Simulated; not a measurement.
# Yb4P4, PBE: a self-consistent calculation at fixed positions

Program: an electronic-structure code (development build), plane waves with its own PAW datasets. The cell is strained, with displaced atoms. It was generated, and needn't be a real material.

## Input

Lengths are in Å, energies in eV and positions fractional. Keys for the starting density, mixing and convergence are left out.

```yaml
crystal:
  lattice:
    - [-2.859211, 5.507664, 2.898034]
    - [2.867795, -2.77781, 5.852608]
    - [2.818622, 2.732557, 0.00196]
  atoms:
    - { symbol: Yb, position: [0.233672, 0.366659, 0.874182] }
    - { symbol: Yb, position: [0.267135, 0.905798, 0.341644] }
    - { symbol: Yb, position: [0.723952, 0.126049, 0.69047] }
    - { symbol: Yb, position: [0.718415, 0.597875, 0.127652] }
    - { symbol: P, position: [0.998826, 0.004334, 0.997077] }
    - { symbol: P, position: [0.995422, 0.492666, 0.489101] }
    - { symbol: P, position: [0.504469, 0.746362, 0.717278] }
    - { symbol: P, position: [0.497347, 0.247659, 0.248654] }
kpoints:
  mp_grid: { grid: [3, 3, 5], shift: [0.5, 0.0, 0.0] }
magnetization:
  spin_polarized: false
scf:
  occupations: { method: fermi_dirac }
  lower_state_search: "off"
hamiltonian:
  pseudopotentials: { kind: paw }
  xc: pbe
basis:
  ecutwfc: 420
```

## Result

- Free energy: -58211.7975 eV per cell, -7276.4747 eV per atom (its zero depends on the PAW datasets)
- Energy extrapolated to zero smearing: -58211.5046 eV per cell
- Valence electrons: 116
- k-points at the start of the run: 23
- Spin: not polarised

Electrons near each atom are the smooth valence density's integral over a sphere (radii in Å: Yb 1.40, P 1.39). The spheres may overlap, only waves up to 11 Å⁻¹ are summed, and the values aren't ionic charges.

| Atom | Electrons |
|---|---|
| Yb 1 | 22.04 |
| Yb 2 | 22.04 |
| Yb 3 | 22.08 |
| Yb 4 | 22.05 |
| P 5 | 4.49 |
| P 6 | 4.48 |
| P 7 | 4.55 |
| P 8 | 4.74 |

Long-wave Fourier components of the smooth valence density, as its integral over the cell times exp(-iG·r), in electrons:

| h k l | d, Å | Re | Im |
|---|---|---|---|
| 0 1 0 | 7.009 | 0.99 | -7.36 |
| 1 0 0 | 6.544 | -7.93 | -0.27 |
| 1 -1 0 | 5.170 | -1.10 | -2.56 |
| 1 1 0 | 4.472 | -3.26 | -8.23 |
| 0 0 1 | 3.785 | 8.51 | 1.35 |
| 1 0 1 | 3.733 | -4.87 | 5.67 |
| 0 2 0 | 3.505 | 10.5 | -0.50 |
| 0 1 1 | 3.410 | 5.74 | -2.06 |
| 1 -1 1 | 3.333 | -10.0 | -0.43 |
| 1 -2 0 | 3.294 | -59.1 | -5.54 |
| 2 0 0 | 3.272 | -57.0 | -11.9 |
| 1 1 1 | 3.258 | -58.1 | -1.92 |
| 0 1 -1 | 3.255 | -56.9 | -4.59 |
| 2 -1 0 | 3.144 | 3.34 | 1.44 |

This state isn't known to be the ground state.
